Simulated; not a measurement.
# GeHfPt, r2SCAN: a self-consistent calculation at fixed positions

Program: an electronic-structure code (development build), plane waves with its own PAW datasets. The cell is a known structure type with other elements put in, at an estimated volume. It was generated, and needn't be a real material.

## Input

Lengths are in Å, energies in eV and positions fractional. Keys for the starting density, mixing and convergence are left out.

```yaml
crystal:
  lattice:
    - [0.0, 3.096526, 3.096526]
    - [3.096526, 0.0, 3.096526]
    - [3.096526, 3.096526, 0.0]
  atoms:
    - { symbol: Ge, position: [0.5, 0.5, 0.5] }
    - { symbol: Hf, position: [0.0, 0.0, 0.0] }
    - { symbol: Pt, position: [0.25, 0.25, 0.25] }
kpoints:
  mp_grid: { grid: [5, 5, 5], shift: [0.0, 0.0, 0.0] }
magnetization:
  spin_polarized: false
scf:
  occupations: { method: fermi_dirac }
  lower_state_search: "off"
hamiltonian:
  pseudopotentials: { kind: paw }
  xc: r2scan
basis:
  ecutwfc: 500
```

## Result

- Free energy: -32575.9297 eV per cell, -10858.6432 eV per atom (its zero depends on the PAW datasets)
- Energy extrapolated to zero smearing: -32575.9296 eV per cell
- Valence electrons: 58
- k-points at the start of the run: 10
- Spin: not polarised

Electrons near each atom are the smooth valence density's integral over a sphere (radii in Å: Ge 1.40, Hf 1.40, Pt 1.40). The spheres may overlap, only waves up to 11 Å⁻¹ are summed, and the values aren't ionic charges.

| Atom | Electrons |
|---|---|
| Ge 1 | 13.08 |
| Hf 2 | 24.01 |
| Pt 3 | 17.28 |

Long-wave Fourier components of the smooth valence density, as the integral over the cell of the density times exp(-iG·r), in electrons:

| h k l | d, Å | Re | Im |
|---|---|---|---|
| 0 0 1 | 3.576 | 8.61 | -12.6 |
| 0 1 0 | 3.576 | 8.61 | -12.6 |
| 1 0 0 | 3.576 | 8.61 | -12.6 |
| 1 1 1 | 3.576 | 8.61 | 12.6 |
| 0 1 1 | 3.096 | 16.4 | 0.00 |
| 1 0 1 | 3.096 | 16.4 | 0.00 |
| 1 1 0 | 3.096 | 16.4 | 0.00 |
| 0 1 -1 | 2.190 | 28.5 | 0.00 |
| 1 0 -1 | 2.190 | 28.5 | 0.00 |
| 1 1 2 | 2.190 | 28.5 | 0.00 |
| 1 2 1 | 2.190 | 28.5 | 0.00 |
| 1 -1 0 | 2.190 | 28.5 | 0.00 |
| 2 1 1 | 2.190 | 28.5 | 0.00 |
| 0 1 2 | 1.867 | 4.30 | 5.45 |

This state isn't known to be the ground state.
